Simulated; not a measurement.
# GeI4, PBE: a self-consistent calculation at fixed positions

Program: an electronic-structure code (development build), plane waves with its own PAW datasets. The cell is a known structure type with other elements put in, at an estimated volume. It was generated, and needn't be a real material.

## Input

Lengths are in Å, energies in eV and positions fractional. Keys for the starting density, mixing and convergence are left out.

```yaml
crystal:
  lattice:
    - [6.123226, 0.0, 0.0]
    - [0.0, 6.123226, 0.0]
    - [0.0, 0.0, 6.123226]
  atoms:
    - { symbol: Ge, position: [0.0, 0.0, 0.0] }
    - { symbol: I, position: [0.25, 0.25, 0.25] }
    - { symbol: I, position: [0.75, 0.75, 0.25] }
    - { symbol: I, position: [0.25, 0.75, 0.75] }
    - { symbol: I, position: [0.75, 0.25, 0.75] }
kpoints:
  mp_grid: { grid: [3, 3, 3], shift: [0.5, 0.5, 0.5] }
magnetization:
  spin_polarized: false
scf:
  occupations: { method: fermi_dirac }
  lower_state_search: "off"
hamiltonian:
  pseudopotentials: { kind: paw }
  xc: pbe
basis:
  ecutwfc: 420
```

## Result

- Free energy: -34347.5742 eV per cell, -6869.5148 eV per atom (its zero depends on the PAW datasets)
- Energy extrapolated to zero smearing: -34347.5566 eV per cell
- Valence electrons: 82
- k-points at the start of the run: 4
- Spin: not polarised

Electrons near each atom are the smooth valence density's integral over a sphere (radii in Å: Ge 1.40, I 1.40). The spheres may overlap, only waves up to 11 Å⁻¹ are summed, and the values aren't ionic charges.

| Atom | Electrons |
|---|---|
| Ge 1 | 12.68 |
| I 2 | 15.05 |
| I 3 | 15.05 |
| I 4 | 15.05 |
| I 5 | 15.05 |

Long-wave Fourier components of the smooth valence density, as the integral over the cell of the density times exp(-iG·r), in electrons:

| h k l | d, Å | Re | Im |
|---|---|---|---|
| 0 0 1 | 6.123 | 12.5 | 0.00 |
| 0 1 0 | 6.123 | 12.5 | 0.00 |
| 1 0 0 | 6.123 | 12.5 | 0.00 |
| 0 1 1 | 4.330 | 11.0 | 0.00 |
| 0 1 -1 | 4.330 | 11.0 | 0.00 |
| 1 0 1 | 4.330 | 11.0 | 0.00 |
| 1 0 -1 | 4.330 | 11.0 | 0.00 |
| 1 1 0 | 4.330 | 11.0 | 0.00 |
| 1 -1 0 | 4.330 | 11.0 | 0.00 |
| 1 1 1 | 3.535 | 10.4 | 45.8 |
| 1 1 -1 | 3.535 | 10.4 | -45.8 |
| 1 -1 1 | 3.535 | 10.4 | -45.8 |
| 1 -1 -1 | 3.535 | 10.4 | 45.8 |
| 0 0 2 | 3.062 | -31.4 | 0.00 |

This state isn't known to be the ground state.
